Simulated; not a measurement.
# SnPd2Sc, PBE: a self-consistent calculation at fixed positions

Program: an electronic-structure code (development build), plane waves with its own PAW datasets. The cell is disordered. It was generated, and needn't be a real material.

## Input

Lengths are in Å, energies in eV and positions fractional. Keys for the starting density, mixing and convergence are left out.

```yaml
crystal:
  lattice:
    - [4.616197, 0.103374, -0.201172]
    - [0.023974, 3.458025, -0.729293]
    - [-0.023056, 0.171154, 4.408255]
  atoms:
    - { symbol: Sn, position: [0.565042, 0.495391, 0.965365] }
    - { symbol: Pd, position: [0.606663, 0.136284, 0.419074] }
    - { symbol: Pd, position: [0.229101, 0.689201, 0.539563] }
    - { symbol: Sc, position: [0.086911, 0.10766, 0.084005] }
kpoints:
  mp_grid: { grid: [4, 5, 4], shift: [0.0, 0.0, 0.5] }
magnetization:
  spin_polarized: false
scf:
  occupations: { method: fermi_dirac }
  lower_state_search: "off"
hamiltonian:
  pseudopotentials: { kind: paw }
  xc: pbe
basis:
  ecutwfc: 420
```

## Result

- Free energy: -22106.6994 eV per cell, -5526.6749 eV per atom (its zero depends on the PAW datasets)
- Energy extrapolated to zero smearing: -22106.6620 eV per cell
- Valence electrons: 61
- k-points at the start of the run: 40
- Spin: not polarised

Electrons near each atom are the smooth valence density's integral over a sphere (radii in Å: Sn 1.40, Pd 1.40, Sc 1.40). The spheres may overlap, only waves up to 11 Å⁻¹ are summed, and the values aren't ionic charges.

| Atom | Electrons |
|---|---|
| Sn 1 | 12.63 |
| Pd 2 | 17.60 |
| Pd 3 | 17.51 |
| Sc 4 | 9.77 |

Long-wave Fourier components of the smooth valence density, as the integral over the cell of the density times exp(-iG·r), in electrons:

| h k l | d, Å | Re | Im |
|---|---|---|---|
| 1 0 0 | 4.614 | -12.4 | -5.56 |
| 0 0 1 | 4.345 | -9.41 | -5.34 |
| 0 1 0 | 3.482 | -0.04 | -2.49 |
| 1 0 -1 | 3.232 | -0.19 | 4.98 |
| 1 0 1 | 3.099 | 8.07 | 5.86 |
| 0 1 -1 | 2.970 | 2.72 | 2.60 |
| 1 1 0 | 2.821 | 18.3 | 7.99 |
| 1 -1 0 | 2.740 | -8.53 | -1.78 |
| 1 1 -1 | 2.562 | -1.84 | -23.4 |
| 0 1 1 | 2.520 | -12.8 | -13.2 |
| 1 -1 1 | 2.438 | 26.9 | -1.91 |
| 2 0 0 | 2.307 | -0.18 | -19.8 |
| 1 -1 -1 | 2.214 | 25.0 | -3.48 |
| 1 1 1 | 2.209 | 1.34 | -14.9 |

This state isn't known to be the ground state.
